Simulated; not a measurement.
# Zr4P8, PBE: a self-consistent calculation at fixed positions

Program: an electronic-structure code (development build), plane waves with its own PAW datasets. The cell is disordered. It was generated, and needn't be a real material.

## Input

Lengths are in Å, energies in eV and positions fractional. Keys for the starting density, mixing and convergence are left out.

```yaml
crystal:
  lattice:
    - [6.2142, 0.165797, -0.22037]
    - [-0.017043, 5.779787, 0.660065]
    - [0.68816, 0.361134, 6.3551]
  atoms:
    - { symbol: Zr, position: [0.481278, 0.288295, 0.989246] }
    - { symbol: Zr, position: [0.831262, 0.017287, 0.724772] }
    - { symbol: Zr, position: [0.331155, 0.966654, 0.427898] }
    - { symbol: Zr, position: [0.095538, 0.472302, 0.507778] }
    - { symbol: P, position: [0.624374, 0.833677, 0.117457] }
    - { symbol: P, position: [0.456816, 0.756861, 0.820674] }
    - { symbol: P, position: [0.059318, 0.24574, 0.162098] }
    - { symbol: P, position: [0.755853, 0.461565, 0.248847] }
    - { symbol: P, position: [0.858803, 0.542409, 0.879113] }
    - { symbol: P, position: [0.906975, 0.889074, 0.326403] }
    - { symbol: P, position: [0.525222, 0.344671, 0.550625] }
    - { symbol: P, position: [0.167686, 0.931666, 0.992019] }
kpoints:
  mp_grid: { grid: [3, 3, 3], shift: [0.0, 0.0, 0.5] }
magnetization:
  spin_polarized: false
scf:
  occupations: { method: cold, width: 0.1625 }
  lower_state_search: "off"
hamiltonian:
  pseudopotentials: { kind: paw }
  xc: pbe
basis:
  ecutwfc: 420
```

## Result

- Free energy: -22783.6452 eV per cell, -1898.6371 eV per atom (its zero depends on the PAW datasets)
- Energy extrapolated to zero smearing: -22783.6453 eV per cell
- Valence electrons: 88
- k-points at the start of the run: 14
- Spin: not polarised

Electrons near each atom are the smooth valence density's integral over a sphere (radii in Å: Zr 1.40, P 1.39). The spheres may overlap, only waves up to 11 Å⁻¹ are summed, and the values aren't ionic charges.

| Atom | Electrons |
|---|---|
| Zr 1 | 10.02 |
| Zr 2 | 9.99 |
| Zr 3 | 9.98 |
| Zr 4 | 9.97 |
| P 5 | 4.82 |
| P 6 | 4.65 |
| P 7 | 4.82 |
| P 8 | 4.84 |
| P 9 | 4.55 |
| P 10 | 4.68 |
| P 11 | 4.56 |
| P 12 | 4.59 |

Long-wave Fourier components of the smooth valence density, as its integral over the cell times exp(-iG·r), in electrons:

| h k l | d, Å | Re | Im |
|---|---|---|---|
| 0 0 1 | 6.295 | -2.58 | 0.96 |
| 1 0 0 | 6.203 | -0.61 | -0.07 |
| 0 1 0 | 5.734 | 6.27 | -5.82 |
| 0 1 1 | 4.644 | -0.18 | -1.47 |
| 1 0 1 | 4.585 | -15.0 | 7.70 |
| 1 0 -1 | 4.269 | -2.82 | 7.46 |
| 1 1 0 | 4.226 | -3.78 | 2.46 |
| 1 -1 0 | 4.196 | -1.68 | -3.75 |
| 0 1 -1 | 3.925 | -0.01 | -4.19 |
| 1 1 1 | 3.827 | -4.42 | 7.17 |
| 1 -1 -1 | 3.617 | 16.7 | -6.78 |
| 1 -1 1 | 3.378 | 1.76 | -4.31 |
| 1 1 -1 | 3.259 | 13.4 | -3.45 |
| 0 0 2 | 3.147 | 8.94 | 3.62 |

This state isn't known to be the ground state.
